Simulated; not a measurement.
# Bi4Cu4O12, PBE +U: a self-consistent calculation at fixed positions

Program: an electronic-structure code (development build), plane waves with its own PAW datasets. The cell is a known structure type with other elements put in, at an estimated volume. It was generated, and needn't be a real material.

## Input

Lengths are in Å, energies in eV and positions fractional. Keys for the starting density, mixing and convergence are left out.

```yaml
crystal:
  lattice:
    - [2.86155816, 4.9563795, 0.0]
    - [-5.72311834, 6.60850567, 4.74989987]
    - [2.86155816, 1.65212616, 4.74989987]
  atoms:
    - { symbol: Bi, position: [0.0, 0.0, 0.0] }
    - { symbol: Bi, position: [0.5, 0.5, 0.5] }
    - { symbol: Bi, position: [0.25, 0.25, 0.25] }
    - { symbol: Bi, position: [0.75, 0.75, 0.75] }
    - { symbol: Cu, position: [0.167705, 0.610765, 0.053825], spin: 1.0 }
    - { symbol: Cu, position: [0.667705, 0.110765, 0.553825], spin: 1.0 }
    - { symbol: Cu, position: [0.417705, 0.860765, 0.303825], spin: 1.0 }
    - { symbol: Cu, position: [0.917705, 0.360765, 0.803825], spin: 1.0 }
    - { symbol: O, position: [0.302915, 0.761095, 0.098475] }
    - { symbol: O, position: [0.802915, 0.261095, 0.598475] }
    - { symbol: O, position: [0.277115, 0.200695, 0.658875] }
    - { symbol: O, position: [0.777115, 0.700695, 0.158875] }
    - { symbol: O, position: [0.130615, 0.467995, 0.391575] }
    - { symbol: O, position: [0.630615, 0.967995, 0.891575] }
    - { symbol: O, position: [0.087515, 0.011095, 0.348475] }
    - { symbol: O, position: [0.587515, 0.511095, 0.848475] }
    - { symbol: O, position: [0.113315, 0.450695, 0.908875] }
    - { symbol: O, position: [0.613315, 0.950695, 0.408875] }
    - { symbol: O, position: [0.259815, 0.717995, 0.641575] }
    - { symbol: O, position: [0.759815, 0.217995, 0.141575] }
kpoints:
  mp_grid: { grid: [4, 2, 4], shift: [0.5, 0.5, 0.0] }
magnetization:
  spin_polarized: true
scf:
  occupations: { method: fermi_dirac }
hamiltonian:
  pseudopotentials: { kind: paw }
  xc: pbe
  hubbard:
    projectors: all-electron-ortho-atomic
    sites: [{ species: Cu, l: d, u_eff: 4.1 }]
basis:
  ecutwfc: 420
```

## Result

- Free energy: -82876.3268 eV per cell, -4143.8163 eV per atom (its zero depends on the PAW datasets)
- Energy extrapolated to zero smearing: -82876.2124 eV per cell
- Valence electrons: 208
- k-points at the start of the run: 16
- Spin: collinear

Electrons near each atom are the smooth valence density's integral over a sphere (radii in Å: Bi 1.40, Cu 1.40, O 0.95). The spheres may overlap, only waves up to 11 Å⁻¹ are summed, and the values aren't ionic charges. The spin moments are the program's own, from other spheres that don't overlap.

| Atom | Electrons | Spin moment, μB |
|---|---|---|
| Bi 1 | 12.54 | 0.00 |
| Bi 2 | 12.54 | 0.00 |
| Bi 3 | 12.54 | 0.00 |
| Bi 4 | 12.54 | 0.00 |
| Cu 5 | 18.79 | -0.53 |
| Cu 6 | 18.79 | -0.53 |
| Cu 7 | 18.79 | 0.53 |
| Cu 8 | 18.79 | 0.53 |
| O 9 | 5.54 | -0.06 |
| O 10 | 5.54 | -0.06 |
| O 11 | 5.54 | -0.06 |
| O 12 | 5.54 | -0.06 |
| O 13 | 5.54 | -0.06 |
| O 14 | 5.54 | -0.06 |
| O 15 | 5.54 | 0.06 |
| O 16 | 5.54 | 0.06 |
| O 17 | 5.54 | 0.05 |
| O 18 | 5.54 | 0.05 |
| O 19 | 5.54 | 0.06 |
| O 20 | 5.54 | 0.06 |

Long-wave Fourier components of the smooth valence density, as its integral over the cell times exp(-iG·r), in electrons:

| h k l | d, Å | Re | Im |
|---|---|---|---|
| 1 2 1 | 4.069 | -32.3 | -35.8 |
| 1 -1 0 | 4.069 | -32.3 | 35.8 |
| 0 1 -1 | 4.069 | -32.3 | 35.8 |
| 1 0 -1 | 2.893 | 63.8 | -24.9 |
| 1 1 2 | 2.893 | 63.8 | 24.9 |
| 0 3 1 | 2.893 | 63.8 | 24.9 |
| 2 1 1 | 2.862 | 67.0 | 0.00 |
| 1 3 0 | 2.862 | 67.0 | 0.00 |
| 1 -2 1 | 2.862 | 67.0 | 0.00 |
| 2 0 0 | 2.451 | -16.7 | -13.6 |
| 2 2 2 | 2.451 | 16.7 | -13.6 |
| 1 4 1 | 2.451 | -16.7 | 13.6 |
| 1 -3 0 | 2.451 | 16.7 | 13.6 |
| 1 2 -1 | 2.451 | 16.7 | 13.6 |

This state isn't known to be the ground state.
